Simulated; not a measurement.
# Rh2CoSn, r2SCAN: a self-consistent calculation at fixed positions

Program: an electronic-structure code (development build), plane waves with its own PAW datasets. The cell is a known structure type with other elements put in, at an estimated volume. It was generated, and needn't be a real material.

## Input

Lengths are in Å, energies in eV and positions fractional. Keys for the starting density, mixing and convergence are left out.

```yaml
crystal:
  lattice:
    - [0.0, 3.060216, 3.060216]
    - [3.060216, 0.0, 3.060216]
    - [3.060216, 3.060216, 0.0]
  atoms:
    - { symbol: Rh, position: [0.25, 0.25, 0.25] }
    - { symbol: Rh, position: [0.75, 0.75, 0.75] }
    - { symbol: Co, position: [0.0, 0.0, 0.0] }
    - { symbol: Sn, position: [0.5, 0.5, 0.5] }
kpoints:
  mp_grid: { grid: [5, 5, 5], shift: [0.0, 0.0, 0.0] }
magnetization:
  spin_polarized: false
scf:
  occupations: { method: fermi_dirac }
  lower_state_search: "off"
hamiltonian:
  pseudopotentials: { kind: paw }
  xc: r2scan
basis:
  ecutwfc: 500
```

## Result

- Free energy: -24000.8209 eV per cell, -6000.2052 eV per atom (its zero depends on the PAW datasets)
- Energy extrapolated to zero smearing: -24000.7062 eV per cell
- Valence electrons: 65
- k-points at the start of the run: 10
- Spin: not polarised

Electrons near each atom are the smooth valence density's integral over a sphere (radii in Å: Rh 1.40, Co 1.39, Sn 1.40). The spheres may overlap, only waves up to 11 Å⁻¹ are summed, and the values aren't ionic charges.

| Atom | Electrons |
|---|---|
| Rh 1 | 16.48 |
| Rh 2 | 16.48 |
| Co 3 | 16.61 |
| Sn 4 | 12.60 |

Long-wave Fourier components of the smooth valence density, as the integral over the cell of the density times exp(-iG·r), in electrons:

| h k l | d, Å | Re | Im |
|---|---|---|---|
| 0 0 1 | 3.534 | 4.35 | 0.00 |
| 0 1 0 | 3.534 | 4.35 | 0.00 |
| 1 0 0 | 3.534 | 4.35 | 0.00 |
| 1 1 1 | 3.534 | 4.35 | 0.00 |
| 0 1 1 | 3.060 | -0.81 | 0.00 |
| 1 0 1 | 3.060 | -0.81 | 0.00 |
| 1 1 0 | 3.060 | -0.81 | 0.00 |
| 0 1 -1 | 2.164 | 31.0 | 0.00 |
| 1 0 -1 | 2.164 | 31.0 | 0.00 |
| 1 1 2 | 2.164 | 31.0 | 0.00 |
| 1 2 1 | 2.164 | 31.0 | 0.00 |
| 1 -1 0 | 2.164 | 31.0 | 0.00 |
| 2 1 1 | 2.164 | 31.0 | 0.00 |
| 0 1 2 | 1.845 | 4.27 | 0.00 |

This state isn't known to be the ground state. Spin polarisation was switched off, and a magnetic state may lie much lower.
